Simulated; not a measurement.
# TbBi2ClO4, PBE: a self-consistent calculation at fixed positions

Program: an electronic-structure code (development build), plane waves with its own PAW datasets. The cell is disordered. It was generated, and needn't be a real material.

## Input

Lengths are in Å, energies in eV and positions fractional. Keys for the starting density, mixing and convergence are left out.

```yaml
crystal:
  lattice:
    - [4.437718, 0.751898, -1.728178]
    - [-0.532509, 5.829741, -0.354866]
    - [0.282253, -0.01825, 5.167466]
  atoms:
    - { symbol: Tb, position: [0.537849, 0.20628, 0.846277] }
    - { symbol: Bi, position: [0.868499, 0.88321, 0.356605] }
    - { symbol: Bi, position: [0.294466, 0.706795, 0.054204] }
    - { symbol: Cl, position: [0.780808, 0.614197, 0.716746] }
    - { symbol: O, position: [0.735853, 0.480993, 0.311933] }
    - { symbol: O, position: [0.363898, 0.786561, 0.618144] }
    - { symbol: O, position: [0.945034, 0.266189, 0.577907] }
    - { symbol: O, position: [0.291876, 0.067369, 0.314692] }
kpoints:
  mp_grid: { grid: [4, 3, 4], shift: [0.5, 0.5, 0.5] }
magnetization:
  spin_polarized: false
scf:
  occupations: { method: fermi_dirac }
  lower_state_search: "off"
hamiltonian:
  pseudopotentials: { kind: paw }
  xc: pbe
basis:
  ecutwfc: 420
```

## Result

- Free energy: -38072.9163 eV per cell, -4759.1145 eV per atom (its zero depends on the PAW datasets)
- Energy extrapolated to zero smearing: -38072.4451 eV per cell
- Valence electrons: 80
- k-points at the start of the run: 24
- Spin: not polarised

Electrons near each atom are the smooth valence density's integral over a sphere (radii in Å: Tb 1.40, Bi 1.40, Cl 1.28, O 0.95). The spheres may overlap, only waves up to 11 Å⁻¹ are summed, and the values aren't ionic charges.

| Atom | Electrons |
|---|---|
| Tb 1 | 16.69 |
| Bi 2 | 12.76 |
| Bi 3 | 12.77 |
| Cl 4 | 6.35 |
| O 5 | 5.46 |
| O 6 | 5.50 |
| O 7 | 5.42 |
| O 8 | 5.46 |

Long-wave Fourier components of the smooth valence density, as its integral over the cell times exp(-iG·r), in electrons:

| h k l | d, Å | Re | Im |
|---|---|---|---|
| 0 1 0 | 5.834 | 6.08 | 5.11 |
| 0 0 1 | 4.919 | -1.79 | 1.19 |
| 1 0 0 | 4.573 | -9.28 | 3.94 |
| 1 0 -1 | 4.012 | -13.1 | 1.62 |
| 0 1 -1 | 3.842 | -17.2 | 2.88 |
| 1 1 0 | 3.740 | 7.50 | 2.51 |
| 0 1 1 | 3.684 | 7.87 | -5.32 |
| 1 -1 0 | 3.474 | -8.63 | -12.3 |
| 1 1 -1 | 3.474 | 10.5 | 14.6 |
| 1 -1 -1 | 3.160 | -13.0 | 7.95 |
| 1 0 1 | 2.934 | -14.4 | -18.6 |
| 0 2 0 | 2.917 | -16.2 | -5.13 |
| 1 1 1 | 2.646 | 0.52 | 9.42 |
| 1 -1 1 | 2.597 | -7.52 | -13.3 |

This state isn't known to be the ground state.
